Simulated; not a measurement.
# InAg2Sc, r2SCAN: a self-consistent calculation at fixed positions

Program: an electronic-structure code (development build), plane waves with its own PAW datasets. The cell is a known structure type with other elements put in, at an estimated volume. It was generated, and needn't be a real material.

## Input

Lengths are in Å, energies in eV and positions fractional. Keys for the starting density, mixing and convergence are left out.

```yaml
crystal:
  lattice:
    - [0.0, 3.428099, 3.428099]
    - [3.428099, 0.0, 3.428099]
    - [3.428099, 3.428099, 0.0]
  atoms:
    - { symbol: In, position: [0.0, 0.0, 0.0] }
    - { symbol: Ag, position: [0.25, 0.25, 0.25] }
    - { symbol: Ag, position: [0.75, 0.75, 0.75] }
    - { symbol: Sc, position: [0.5, 0.5, 0.5] }
kpoints:
  mp_grid: { grid: [5, 5, 5], shift: [0.0, 0.0, 0.0] }
magnetization:
  spin_polarized: false
scf:
  occupations: { method: fermi_dirac }
  lower_state_search: "off"
hamiltonian:
  pseudopotentials: { kind: paw }
  xc: r2scan
basis:
  ecutwfc: 500
```

## Result

- Free energy: -22961.6269 eV per cell, -5740.4067 eV per atom (its zero depends on the PAW datasets)
- Energy extrapolated to zero smearing: -22961.6008 eV per cell
- Valence electrons: 62
- k-points at the start of the run: 10
- Spin: not polarised

Electrons near each atom are the smooth valence density's integral over a sphere (radii in Å: In 1.40, Ag 1.40, Sc 1.40). The spheres may overlap, only waves up to 11 Å⁻¹ are summed, and the values aren't ionic charges.

| Atom | Electrons |
|---|---|
| In 1 | 11.47 |
| Ag 2 | 18.13 |
| Ag 3 | 18.13 |
| Sc 4 | 9.37 |

Long-wave Fourier components of the smooth valence density, as its integral over the cell times exp(-iG·r), in electrons:

| h k l | d, Å | Re | Im |
|---|---|---|---|
| 0 0 1 | 3.958 | 1.65 | 0.00 |
| 0 1 0 | 3.958 | 1.65 | 0.00 |
| 1 0 0 | 3.958 | 1.65 | 0.00 |
| 1 1 1 | 3.958 | 1.65 | 0.00 |
| 0 1 1 | 3.428 | -12.2 | 0.00 |
| 1 0 1 | 3.428 | -12.2 | 0.00 |
| 1 1 0 | 3.428 | -12.2 | 0.00 |
| 1 2 1 | 2.424 | 32.1 | 0.00 |
| 2 1 1 | 2.424 | 32.1 | 0.00 |
| 0 1 -1 | 2.424 | 32.1 | 0.00 |
| 1 0 -1 | 2.424 | 32.1 | 0.00 |
| 1 1 2 | 2.424 | 32.1 | 0.00 |
| 1 -1 0 | 2.424 | 32.1 | 0.00 |
| 0 1 2 | 2.067 | 0.69 | 0.00 |

This state isn't known to be the ground state.
